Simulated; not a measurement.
# P4Ba2, r2SCAN: a self-consistent calculation at fixed positions

Program: an electronic-structure code (development build), plane waves with its own PAW datasets. The cell is a known structure type with other elements put in, then strained and with its atoms displaced. It was generated, and needn't be a real material.

## Input

Lengths are in Å, energies in eV and positions fractional. Keys for the starting density, mixing and convergence are left out.

```yaml
crystal:
  lattice:
    - [0.003025, 3.467279, -0.017212]
    - [4.650469, -1.729545, 0.034204]
    - [-0.733145, 1.768084, -7.0703]
  atoms:
    - { symbol: P, position: [0.621876, 0.822783, 0.59256] }
    - { symbol: P, position: [0.404097, 0.212633, 0.403278] }
    - { symbol: P, position: [0.106314, 0.233842, 0.980924] }
    - { symbol: P, position: [0.87065, 0.73143, 0.030683] }
    - { symbol: Ba, position: [0.83007, 0.375444, 0.706651] }
    - { symbol: Ba, position: [0.153071, 0.632925, 0.274067] }
kpoints:
  mp_grid: { grid: [6, 4, 3], shift: [0.0, 0.0, 0.0] }
magnetization:
  spin_polarized: false
scf:
  occupations: { method: cold, width: 0.2146 }
  lower_state_search: "off"
hamiltonian:
  pseudopotentials: { kind: paw }
  xc: r2scan
basis:
  ecutwfc: 500
```

## Result

- Free energy: -14958.8091 eV per cell, -2493.1348 eV per atom (its zero depends on the PAW datasets)
- Energy extrapolated to zero smearing: -14958.8046 eV per cell
- Valence electrons: 40
- k-points at the start of the run: 38
- Spin: not polarised

Electrons near each atom are the smooth valence density's integral over a sphere (radii in Å: P 1.39, Ba 1.40). The spheres may overlap, only waves up to 11 Å⁻¹ are summed, and the values aren't ionic charges.

| Atom | Electrons |
|---|---|
| P 1 | 4.50 |
| P 2 | 4.51 |
| P 3 | 4.53 |
| P 4 | 4.75 |
| Ba 5 | 7.84 |
| Ba 6 | 7.93 |

Long-wave Fourier components of the smooth valence density, as its integral over the cell times exp(-iG·r), in electrons:

| h k l | d, Å | Re | Im |
|---|---|---|---|
| 0 0 1 | 7.057 | -2.07 | -0.60 |
| 0 1 0 | 4.624 | -6.33 | -0.03 |
| 0 1 -1 | 4.077 | -5.61 | 0.20 |
| 0 1 1 | 3.688 | 4.73 | 0.79 |
| 0 0 2 | 3.529 | -1.81 | -1.29 |
| 1 -1 1 | 3.194 | 2.00 | 0.10 |
| 1 0 0 | 3.187 | 3.85 | 0.72 |
| 1 0 1 | 3.147 | -2.64 | -0.78 |
| 1 -1 0 | 3.129 | -3.37 | -0.64 |
| 0 1 -2 | 2.965 | 2.40 | -0.76 |
| 1 -1 2 | 2.732 | 8.34 | 0.90 |
| 1 0 -1 | 2.711 | 8.36 | -0.11 |
| 0 1 2 | 2.668 | 4.99 | -0.02 |
| 1 0 2 | 2.638 | 2.31 | -0.17 |

This state isn't known to be the ground state.
